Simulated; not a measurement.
# LiRh, PBE with spin-orbit coupling: a self-consistent calculation at fixed positions

Program: an electronic-structure code (development build), plane waves with its own PAW datasets. The cell is a known structure type with other elements put in, at an estimated volume. It was generated, and needn't be a real material.

## Input

Lengths are in Å, energies in eV and positions fractional. Keys for the starting density, mixing and convergence are left out.

```yaml
crystal:
  lattice:
    - [2.866838, 0.0, 0.0]
    - [0.0, 2.866838, 0.0]
    - [0.0, 0.0, 2.866838]
  atoms:
    - { symbol: Li, position: [0.0, 0.0, 0.0] }
    - { symbol: Rh, position: [0.5, 0.5, 0.5] }
kpoints:
  mp_grid: { grid: [6, 6, 6], shift: [0.5, 0.5, 0.5] }
magnetization:
  noncollinear: true
  spin_orbit: true
scf:
  occupations: { method: fermi_dirac, width: 0.0857 }
hamiltonian:
  pseudopotentials: { kind: paw_fr }
  xc: pbe
basis:
  ecutwfc: 420
```

## Result

- Free energy: -6609.3138 eV per cell, -3304.6569 eV per atom (its zero depends on the PAW datasets)
- Energy extrapolated to zero smearing: -6609.2870 eV per cell
- Valence electrons: 20
- k-points at the start of the run: 10
- Spin: spinor wavefunctions, with every site's spin moment under 0.01 μB

Electrons near each atom are the smooth valence density's integral over a sphere (radii in Å: Li 1.40, Rh 1.40). The spheres may overlap, only waves up to 11 Å⁻¹ are summed, and the values aren't ionic charges.

| Atom | Electrons |
|---|---|
| Li 1 | 3.71 |
| Rh 2 | 16.21 |

Long-wave Fourier components of the smooth valence density, as the integral over the cell of the density times exp(-iG·r), in electrons:

| h k l | d, Å | Re | Im |
|---|---|---|---|
| 0 0 1 | 2.867 | -8.42 | 0.00 |
| 0 1 0 | 2.867 | -8.42 | 0.00 |
| 1 0 0 | 2.867 | -8.42 | 0.00 |
| 0 1 1 | 2.027 | 8.31 | 0.00 |
| 0 1 -1 | 2.027 | 8.31 | 0.00 |
| 1 0 1 | 2.027 | 8.31 | 0.00 |
| 1 0 -1 | 2.027 | 8.31 | 0.00 |
| 1 1 0 | 2.027 | 8.31 | 0.00 |
| 1 -1 0 | 2.027 | 8.31 | 0.00 |
| 1 1 1 | 1.655 | -3.46 | 0.00 |
| 1 1 -1 | 1.655 | -3.46 | 0.00 |
| 1 -1 1 | 1.655 | -3.46 | 0.00 |
| 1 -1 -1 | 1.655 | -3.46 | 0.00 |
| 0 0 2 | 1.433 | 4.50 | 0.00 |

This state isn't known to be the ground state.
